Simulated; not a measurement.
# Sr2PdS3, r2SCAN: a self-consistent calculation at fixed positions

Program: an electronic-structure code (development build), plane waves with its own PAW datasets. The cell is a known structure type with other elements put in, at an estimated volume. It was generated, and needn't be a real material.

## Input

Lengths are in Å, energies in eV and positions fractional. Keys for the starting density, mixing and convergence are left out.

```yaml
crystal:
  lattice:
    - [0.0, 3.94937758, 0.0]
    - [4.42410537, 0.0, 0.0]
    - [2.21205268, 1.97468929, -7.15434713]
  atoms:
    - { symbol: Sr, position: [0.355, 0.355, 0.29] }
    - { symbol: Sr, position: [0.645, 0.645, 0.71] }
    - { symbol: Pd, position: [0.0, 0.0, 0.0] }
    - { symbol: S, position: [0.0, 0.5, 0.0] }
    - { symbol: S, position: [0.16, 0.16, 0.68] }
    - { symbol: S, position: [0.84, 0.84, 0.32] }
kpoints:
  mp_grid: { grid: [5, 4, 3], shift: [0.0, 0.5, 0.5] }
magnetization:
  spin_polarized: false
scf:
  occupations: { method: fermi_dirac }
  lower_state_search: "off"
hamiltonian:
  pseudopotentials: { kind: paw }
  xc: r2scan
basis:
  ecutwfc: 500
```

## Result

- Free energy: -16822.9035 eV per cell, -2803.8173 eV per atom (its zero depends on the PAW datasets)
- Energy extrapolated to zero smearing: -16822.8982 eV per cell
- Valence electrons: 56
- k-points at the start of the run: 30
- Spin: not polarised

Electrons near each atom are the smooth valence density's integral over a sphere (radii in Å: Sr 1.40, Pd 1.40, S 1.32). The spheres may overlap, only waves up to 11 Å⁻¹ are summed, and the values aren't ionic charges.

| Atom | Electrons |
|---|---|
| Sr 1 | 8.13 |
| Sr 2 | 8.13 |
| Pd 3 | 17.77 |
| S 4 | 5.80 |
| S 5 | 5.54 |
| S 6 | 5.54 |

Long-wave Fourier components of the smooth valence density, as its integral over the cell times exp(-iG·r), in electrons:

| h k l | d, Å | Re | Im |
|---|---|---|---|
| 0 0 1 | 7.154 | 13.1 | 0.00 |
| 0 1 1 | 4.227 | 6.65 | 0.00 |
| 0 1 0 | 4.227 | 6.65 | 0.00 |
| 1 0 1 | 3.807 | 13.9 | 0.00 |
| 1 0 0 | 3.807 | 13.9 | 0.00 |
| 0 0 2 | 3.577 | 2.25 | 0.00 |
| 0 1 2 | 3.244 | 12.5 | 0.00 |
| 0 1 -1 | 3.244 | 12.5 | 0.00 |
| 1 0 2 | 3.042 | 17.6 | 0.00 |
| 1 0 -1 | 3.042 | 17.6 | 0.00 |
| 1 1 1 | 2.946 | 23.0 | 0.00 |
| 1 -1 0 | 2.946 | 23.0 | 0.00 |
| 1 1 0 | 2.724 | 4.52 | 0.00 |
| 1 1 2 | 2.724 | 4.52 | 0.00 |

This state isn't known to be the ground state.
